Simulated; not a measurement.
# SnRh, PBE: a self-consistent calculation at fixed positions

Program: an electronic-structure code (development build), plane waves with its own PAW datasets. The system is an isolated atom, molecule or cluster in a periodic box.

## Input

Lengths are in Å, energies in eV and positions fractional. Keys for the starting density, mixing and convergence are left out.

```yaml
crystal:
  lattice:
    - [9.308404, 0.0, 0.0]
    - [0.0, 11.307981, 0.0]
    - [0.0, 0.0, 9.445101]
  atoms:
    - { symbol: Sn, position: [0.924437, 0.508049, 0.81091] }
    - { symbol: Rh, position: [0.963738, 0.268373, 0.830023] }
kpoints:
  mp_grid: { grid: [1, 1, 1], shift: [0.0, 0.0, 0.0] }
magnetization:
  spin_polarized: false
scf:
  occupations: { method: methfessel_paxton, width: 0.086 }
  lower_state_search: "off"
hamiltonian:
  pseudopotentials: { kind: paw }
  xc: pbe
basis:
  ecutwfc: 420
```

## Result

- Free energy: -12420.9512 eV per cell, -6210.4756 eV per atom (its zero depends on the PAW datasets)
- Energy extrapolated to zero smearing: -12420.9456 eV per cell
- Valence electrons: 31
- k-points at the start of the run: 1
- Spin: not polarised

Electrons near each atom are the smooth valence density's integral over a sphere (radii in Å: Sn 1.40, Rh 1.40). The spheres may overlap, only waves up to 11 Å⁻¹ are summed, and the values aren't ionic charges.

| Atom | Electrons |
|---|---|
| Sn 1 | 11.99 |
| Rh 2 | 15.81 |

Long-wave Fourier components of the smooth valence density, as its integral over the cell times exp(-iG·r), in electrons:

| h k l | d, Å | Re | Im |
|---|---|---|---|
| 0 1 0 | 11.308 | -15.2 | -15.8 |
| 0 0 1 | 9.445 | 12.6 | 26.2 |
| 1 0 0 | 9.308 | 27.3 | 9.59 |
| 0 1 1 | 7.249 | 7.50 | -20.4 |
| 0 1 -1 | 7.249 | -18.6 | 5.86 |
| 1 1 0 | 7.187 | -9.60 | -20.6 |
| 1 -1 0 | 7.187 | -16.1 | 8.53 |
| 1 0 1 | 6.630 | 3.02 | 26.9 |
| 1 0 -1 | 6.630 | 19.4 | -19.4 |
| 1 1 1 | 5.719 | 14.2 | -17.4 |
| 1 1 -1 | 5.719 | -20.6 | -0.43 |
| 1 -1 1 | 5.719 | -13.0 | -9.25 |
| 1 -1 -1 | 5.719 | 0.60 | 18.3 |
| 0 2 0 | 5.654 | -3.10 | 2.56 |

This state isn't known to be the ground state.
